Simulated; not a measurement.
# O6Ni2Fe2, r2SCAN: a self-consistent calculation at fixed positions

Program: an electronic-structure code (development build), plane waves with its own PAW datasets. The cell is a known structure type with other elements put in, at an estimated volume. It was generated, and needn't be a real material.

## Input

Lengths are in Å, energies in eV and positions fractional. Keys for the starting density, mixing and convergence are left out.

```yaml
crystal:
  lattice:
    - [2.26235833, -4.33485529, 0.0]
    - [0.0, 2.75778468, -4.0378046]
    - [3.02178895, 4.33485529, 0.0]
  atoms:
    - { symbol: O, position: [0.53, 0.785, 0.67] }
    - { symbol: O, position: [0.215, 0.075, 0.67] }
    - { symbol: O, position: [0.925, 0.47, 0.67] }
    - { symbol: O, position: [0.47, 0.215, 0.33] }
    - { symbol: O, position: [0.785, 0.925, 0.33] }
    - { symbol: O, position: [0.075, 0.53, 0.33] }
    - { symbol: Ni, position: [0.142, 0.858, 0.426] }
    - { symbol: Ni, position: [0.858, 0.142, 0.574] }
    - { symbol: Fe, position: [0.352, 0.648, 0.056] }
    - { symbol: Fe, position: [0.648, 0.352, 0.944] }
kpoints:
  mp_grid: { grid: [5, 5, 4], shift: [0.0, 0.0, 0.0] }
magnetization:
  spin_polarized: false
scf:
  occupations: { method: fermi_dirac }
  lower_state_search: "off"
hamiltonian:
  pseudopotentials: { kind: paw }
  xc: r2scan
basis:
  ecutwfc: 500
```

## Result

- Free energy: -24060.9252 eV per cell, -2406.0925 eV per atom (its zero depends on the PAW datasets)
- Energy extrapolated to zero smearing: -24060.8138 eV per cell
- Valence electrons: 104
- k-points at the start of the run: 51
- Spin: not polarised

Electrons near each atom are the smooth valence density's integral over a sphere (radii in Å: O 0.95, Ni 1.38, Fe 1.40). The spheres may overlap, only waves up to 11 Å⁻¹ are summed, and the values aren't ionic charges.

| Atom | Electrons |
|---|---|
| O 1 | 5.76 |
| O 2 | 5.76 |
| O 3 | 5.76 |
| O 4 | 5.76 |
| O 5 | 5.76 |
| O 6 | 5.76 |
| Ni 7 | 20.23 |
| Ni 8 | 20.23 |
| Fe 9 | 15.36 |
| Fe 10 | 15.36 |

Long-wave Fourier components of the smooth valence density, as its integral over the cell times exp(-iG·r), in electrons:

| h k l | d, Å | Re | Im |
|---|---|---|---|
| 0 0 1 | 4.467 | -17.6 | 0.00 |
| 0 1 0 | 4.038 | 4.58 | 0.00 |
| 1 0 0 | 4.038 | 4.58 | 0.00 |
| 1 -1 -1 | 4.038 | 4.58 | 0.00 |
| 0 1 1 | 3.580 | -16.5 | 0.00 |
| 1 0 -1 | 3.580 | -16.5 | 0.00 |
| 1 -1 0 | 3.580 | -16.5 | 0.00 |
| 1 0 1 | 2.627 | -38.4 | 0.00 |
| 0 1 -1 | 2.627 | -38.4 | 0.00 |
| 1 -1 -2 | 2.627 | -38.4 | 0.00 |
| 1 1 0 | 2.445 | 33.1 | 0.00 |
| 2 -1 -1 | 2.445 | 33.1 | 0.00 |
| 1 -2 -1 | 2.445 | 33.1 | 0.00 |
| 0 1 2 | 2.265 | -3.09 | 0.00 |

This state isn't known to be the ground state.
